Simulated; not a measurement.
# Cd2Cr4O8, PBE +U: a self-consistent calculation at fixed positions

Program: an electronic-structure code (development build), plane waves with its own PAW datasets. The cell is strained, with displaced atoms. It was generated, and needn't be a real material.

## Input

Lengths are in Å, energies in eV and positions fractional. Keys for the starting density, mixing and convergence are left out.

```yaml
crystal:
  lattice:
    - [0.002319, 4.310482, 4.543327]
    - [4.265386, 0.064876, 4.48077]
    - [4.278684, 4.261222, 0.051578]
  atoms:
    - { symbol: Cd, position: [0.995723, 0.007367, 0.001381] }
    - { symbol: Cd, position: [0.257129, 0.238644, 0.25242] }
    - { symbol: Cr, position: [0.623072, 0.625784, 0.628191], spin: 3.0 }
    - { symbol: Cr, position: [0.121385, 0.626527, 0.627994], spin: 3.0 }
    - { symbol: Cr, position: [0.625057, 0.626084, 0.122958], spin: 3.0 }
    - { symbol: Cr, position: [0.631484, 0.121766, 0.627201], spin: -3.0 }
    - { symbol: O, position: [0.378306, 0.394619, 0.383016] }
    - { symbol: O, position: [0.398735, 0.861909, 0.856281] }
    - { symbol: O, position: [0.386137, 0.386805, 0.842535] }
    - { symbol: O, position: [0.867941, 0.40374, 0.86455] }
    - { symbol: O, position: [0.845666, 0.382486, 0.391221] }
    - { symbol: O, position: [0.869422, 0.864739, 0.863766] }
    - { symbol: O, position: [0.38682, 0.846095, 0.381493] }
    - { symbol: O, position: [0.865772, 0.862109, 0.402529] }
kpoints:
  mp_grid: { grid: [4, 4, 4], shift: [0.5, 0.5, 0.0] }
magnetization:
  spin_polarized: true
scf:
  occupations: { method: gaussian, width: 0.2923 }
hamiltonian:
  pseudopotentials: { kind: paw }
  xc: pbe
  hubbard:
    projectors: all-electron-ortho-atomic
    sites: [{ species: Cr, l: d, u_eff: 3.26 }]
basis:
  ecutwfc: 420
```

## Result

- Free energy: -34554.4513 eV per cell, -2468.1751 eV per atom (its zero depends on the PAW datasets)
- Energy extrapolated to zero smearing: -34554.4513 eV per cell
- Valence electrons: 144
- k-points at the start of the run: 32
- Spin: collinear
- Total spin moment of the cell: about 6.0 μB

Electrons near each atom are the smooth valence density's integral over a sphere (radii in Å: Cd 1.40, Cr 1.40, O 0.95). The spheres may overlap, only waves up to 11 Å⁻¹ are summed, and the values aren't ionic charges. The spin moments are the program's own, from other spheres that don't overlap.

| Atom | Electrons | Spin moment, μB |
|---|---|---|
| Cd 1 | 19.33 | 0.00 |
| Cd 2 | 19.27 | 0.00 |
| Cr 3 | 13.57 | 2.50 |
| Cr 4 | 13.53 | 2.54 |
| Cr 5 | 13.44 | 2.58 |
| Cr 6 | 13.45 | -2.51 |
| O 7 | 5.70 | -0.03 |
| O 8 | 5.72 | -0.01 |
| O 9 | 5.72 | -0.02 |
| O 10 | 5.75 | -0.06 |
| O 11 | 5.70 | -0.01 |
| O 12 | 5.73 | -0.02 |
| O 13 | 5.75 | -0.06 |
| O 14 | 5.73 | -0.02 |

Long-wave Fourier components of the smooth valence density, as the integral over the cell of the density times exp(-iG·r), in electrons:

| h k l | d, Å | Re | Im |
|---|---|---|---|
| 1 1 1 | 5.048 | -2.19 | -2.10 |
| 1 0 0 | 5.044 | -2.39 | 2.90 |
| 0 0 1 | 4.971 | -2.52 | 3.09 |
| 0 1 0 | 4.950 | -1.27 | 2.40 |
| 1 1 0 | 4.485 | 0.57 | -0.79 |
| 0 1 1 | 4.271 | -0.46 | -1.90 |
| 1 0 1 | 4.252 | -0.63 | 1.25 |
| 2 1 1 | 3.127 | 27.9 | -1.91 |
| 1 0 -1 | 3.097 | 28.1 | -0.31 |
| 1 2 1 | 3.089 | 27.9 | 1.35 |
| 0 1 -1 | 3.046 | 27.7 | 0.70 |
| 1 1 2 | 3.019 | 27.5 | -0.77 |
| 1 -1 0 | 3.008 | 27.3 | 0.30 |
| 2 1 0 | 2.700 | 23.3 | 24.7 |

This state isn't known to be the ground state.
